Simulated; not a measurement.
# Mg24Au8, r2SCAN: a self-consistent calculation at fixed positions

Program: an electronic-structure code (development build), plane waves with its own PAW datasets. The cell is strained, with displaced atoms. It was generated, and needn't be a real material.

## Input

Lengths are in Å, energies in eV and positions fractional. Keys for the starting density, mixing and convergence are left out.

```yaml
crystal:
  lattice:
    - [9.501798, -0.004538, 0.003922]
    - [-4.754829, 8.231283, -0.00214]
    - [4.754474, -0.002458, 8.630156]
  atoms:
    - { symbol: Mg, position: [0.374428, 0.349814, 0.586484] }
    - { symbol: Mg, position: [0.386646, 0.837549, 0.563658] }
    - { symbol: Mg, position: [0.893558, 0.341899, 0.577967] }
    - { symbol: Mg, position: [0.879539, 0.842183, 0.584949] }
    - { symbol: Mg, position: [0.297783, 0.168135, 0.097435] }
    - { symbol: Mg, position: [0.294857, 0.657317, 0.084309] }
    - { symbol: Mg, position: [0.798044, 0.166442, 0.068179] }
    - { symbol: Mg, position: [0.783062, 0.647886, 0.0885] }
    - { symbol: Mg, position: [0.207332, 0.333048, 0.915558] }
    - { symbol: Mg, position: [0.212946, 0.837304, 0.903278] }
    - { symbol: Mg, position: [0.697486, 0.324376, 0.919614] }
    - { symbol: Mg, position: [0.698414, 0.847025, 0.939792] }
    - { symbol: Mg, position: [0.106871, 0.171576, 0.429441] }
    - { symbol: Mg, position: [0.11216, 0.65939, 0.417904] }
    - { symbol: Mg, position: [0.626804, 0.179382, 0.438276] }
    - { symbol: Mg, position: [0.615637, 0.655668, 0.406036] }
    - { symbol: Au, position: [0.374468, 0.983972, 0.251645] }
    - { symbol: Au, position: [0.390953, 0.509402, 0.242974] }
    - { symbol: Au, position: [0.884414, 0.998262, 0.245078] }
    - { symbol: Au, position: [0.864724, 0.498804, 0.247864] }
    - { symbol: Au, position: [0.121745, 0.004623, 0.741655] }
    - { symbol: Au, position: [0.1112, 0.48403, 0.783078] }
    - { symbol: Au, position: [0.630375, 0.030177, 0.73958] }
    - { symbol: Au, position: [0.630293, 0.497265, 0.746094] }
    - { symbol: Mg, position: [0.047325, 0.328713, 0.263478] }
    - { symbol: Mg, position: [0.045822, 0.844048, 0.246901] }
    - { symbol: Mg, position: [0.561461, 0.334576, 0.243091] }
    - { symbol: Mg, position: [0.546704, 0.834868, 0.245503] }
    - { symbol: Mg, position: [0.461579, 0.18675, 0.760124] }
    - { symbol: Mg, position: [0.461717, 0.684656, 0.768028] }
    - { symbol: Mg, position: [0.955984, 0.176217, 0.748917] }
    - { symbol: Mg, position: [0.963044, 0.67841, 0.747765] }
kpoints:
  mp_grid: { grid: [3, 3, 2], shift: [0.0, 0.0, 0.0] }
magnetization:
  spin_polarized: false
scf:
  occupations: { method: fermi_dirac }
  lower_state_search: "off"
hamiltonian:
  pseudopotentials: { kind: paw }
  xc: r2scan
basis:
  ecutwfc: 500
```

## Result

- Free energy: -151544.7706 eV per cell, -4735.7741 eV per atom (its zero depends on the PAW datasets)
- Energy extrapolated to zero smearing: -151544.6039 eV per cell
- Valence electrons: 392
- k-points at the start of the run: 10
- Spin: not polarised

Electrons near each atom are the smooth valence density's integral over a sphere (radii in Å: Mg 1.40, Au 1.40). The spheres may overlap, only waves up to 11 Å⁻¹ are summed, and the values aren't ionic charges.

| Atom | Electrons |
|---|---|
| Mg 1 | 8.88 |
| Mg 2 | 8.86 |
| Mg 3 | 8.96 |
| Mg 4 | 8.86 |
| Mg 5 | 8.90 |
| Mg 6 | 8.90 |
| Mg 7 | 8.89 |
| Mg 8 | 8.92 |
| Mg 9 | 8.90 |
| Mg 10 | 8.85 |
| Mg 11 | 8.94 |
| Mg 12 | 8.89 |
| Mg 13 | 8.92 |
| Mg 14 | 8.89 |
| Mg 15 | 8.84 |
| Mg 16 | 8.91 |
| Au 17 | 17.83 |
| Au 18 | 17.85 |
| Au 19 | 17.84 |
| Au 20 | 17.85 |
| Au 21 | 17.83 |
| Au 22 | 17.85 |
| Au 23 | 17.86 |
| Au 24 | 17.84 |
| Mg 25 | 9.09 |
| Mg 26 | 9.09 |
| Mg 27 | 9.14 |
| Mg 28 | 9.19 |
| Mg 29 | 9.18 |
| Mg 30 | 9.02 |
| Mg 31 | 9.21 |
| Mg 32 | 9.04 |

Long-wave Fourier components of the smooth valence density, as its integral over the cell times exp(-iG·r), in electrons:

| h k l | d, Å | Re | Im |
|---|---|---|---|
| 0 0 1 | 8.628 | 2.93 | -1.07 |
| 0 1 0 | 8.229 | -2.02 | -5.95 |
| 1 -1 1 | 7.432 | -0.35 | -1.34 |
| 1 -1 0 | 7.428 | -1.20 | 0.88 |
| 1 0 1 | 7.427 | -1.87 | 2.64 |
| 1 0 0 | 7.423 | 0.46 | 4.79 |
| 0 1 -1 | 5.955 | -14.4 | -1.11 |
| 0 1 1 | 5.955 | 6.42 | 2.55 |
| 2 -1 1 | 4.751 | -0.40 | -0.05 |
| 1 -1 2 | 4.717 | -11.0 | -0.88 |
| 1 0 2 | 4.715 | 6.56 | 4.42 |
| 1 -1 -1 | 4.713 | -1.69 | 6.88 |
| 1 0 -1 | 4.712 | -3.33 | -4.63 |
| 1 -2 1 | 4.583 | 10.7 | -5.87 |

This state isn't known to be the ground state.
